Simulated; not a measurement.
# F2P4S2Rb2, PBE: a self-consistent calculation at fixed positions

Program: an electronic-structure code (development build), plane waves with its own PAW datasets. The cell is a known structure type with other elements put in, at an estimated volume. It was generated, and needn't be a real material.

## Input

Lengths are in Å, energies in eV and positions fractional. Keys for the starting density, mixing and convergence are left out.

```yaml
crystal:
  lattice:
    - [7.640278, 0.0, 0.0]
    - [0.0, 6.276709, 0.0]
    - [-1.500784, 0.0, 4.945877]
  atoms:
    - { symbol: F, position: [0.8754, 0.25, 0.7676] }
    - { symbol: F, position: [0.1246, 0.75, 0.2324] }
    - { symbol: P, position: [0.6963, 0.0418, 0.3311] }
    - { symbol: P, position: [0.3037, 0.5418, 0.6689] }
    - { symbol: P, position: [0.3037, 0.9582, 0.6689] }
    - { symbol: P, position: [0.6963, 0.4582, 0.3311] }
    - { symbol: S, position: [0.83, 0.25, 0.4204] }
    - { symbol: S, position: [0.17, 0.75, 0.5796] }
    - { symbol: Rb, position: [0.28592, 0.25, 0.1555] }
    - { symbol: Rb, position: [0.71408, 0.75, 0.8445] }
kpoints:
  mp_grid: { grid: [3, 3, 4], shift: [0.0, 0.5, 0.5] }
magnetization:
  spin_polarized: false
scf:
  occupations: { method: fermi_dirac, width: 0.0207 }
  lower_state_search: "off"
hamiltonian:
  pseudopotentials: { kind: paw }
  xc: pbe
basis:
  ecutwfc: 420
```

## Result

- Free energy: -12962.0175 eV per cell, -1296.2017 eV per atom (its zero depends on the PAW datasets)
- Energy extrapolated to zero smearing: -12962.0123 eV per cell
- Valence electrons: 64
- k-points at the start of the run: 12
- Spin: not polarised

Electrons near each atom are the smooth valence density's integral over a sphere (radii in Å: F 0.96, P 1.39, S 1.32, Rb 1.40). The spheres may overlap, only waves up to 11 Å⁻¹ are summed, and the values aren't ionic charges.

| Atom | Electrons |
|---|---|
| F 1 | 6.74 |
| F 2 | 6.74 |
| P 3 | 5.42 |
| P 4 | 5.42 |
| P 5 | 5.42 |
| P 6 | 5.42 |
| S 7 | 7.22 |
| S 8 | 7.22 |
| Rb 9 | 7.51 |
| Rb 10 | 7.51 |

Long-wave Fourier components of the smooth valence density, as its integral over the cell times exp(-iG·r), in electrons:

| h k l | d, Å | Re | Im |
|---|---|---|---|
| 1 0 0 | 7.311 | 5.47 | 0.00 |
| 0 0 1 | 4.946 | -5.59 | 0.00 |
| 1 0 -1 | 4.793 | 2.54 | 0.00 |
| 1 1 0 | 4.762 | 7.42 | 0.00 |
| 1 -1 0 | 4.762 | -7.42 | 0.00 |
| 0 1 1 | 3.885 | -3.07 | 0.00 |
| 0 1 -1 | 3.885 | 3.07 | 0.00 |
| 1 1 -1 | 3.809 | -21.2 | 0.00 |
| 1 -1 -1 | 3.809 | 21.2 | 0.00 |
| 2 0 0 | 3.655 | -21.0 | 0.00 |
| 1 0 1 | 3.636 | -6.79 | 0.00 |
| 2 0 -1 | 3.459 | 11.8 | 0.00 |
| 2 1 0 | 3.159 | 18.3 | 0.00 |
| 2 -1 0 | 3.159 | -18.3 | 0.00 |

This state isn't known to be the ground state.
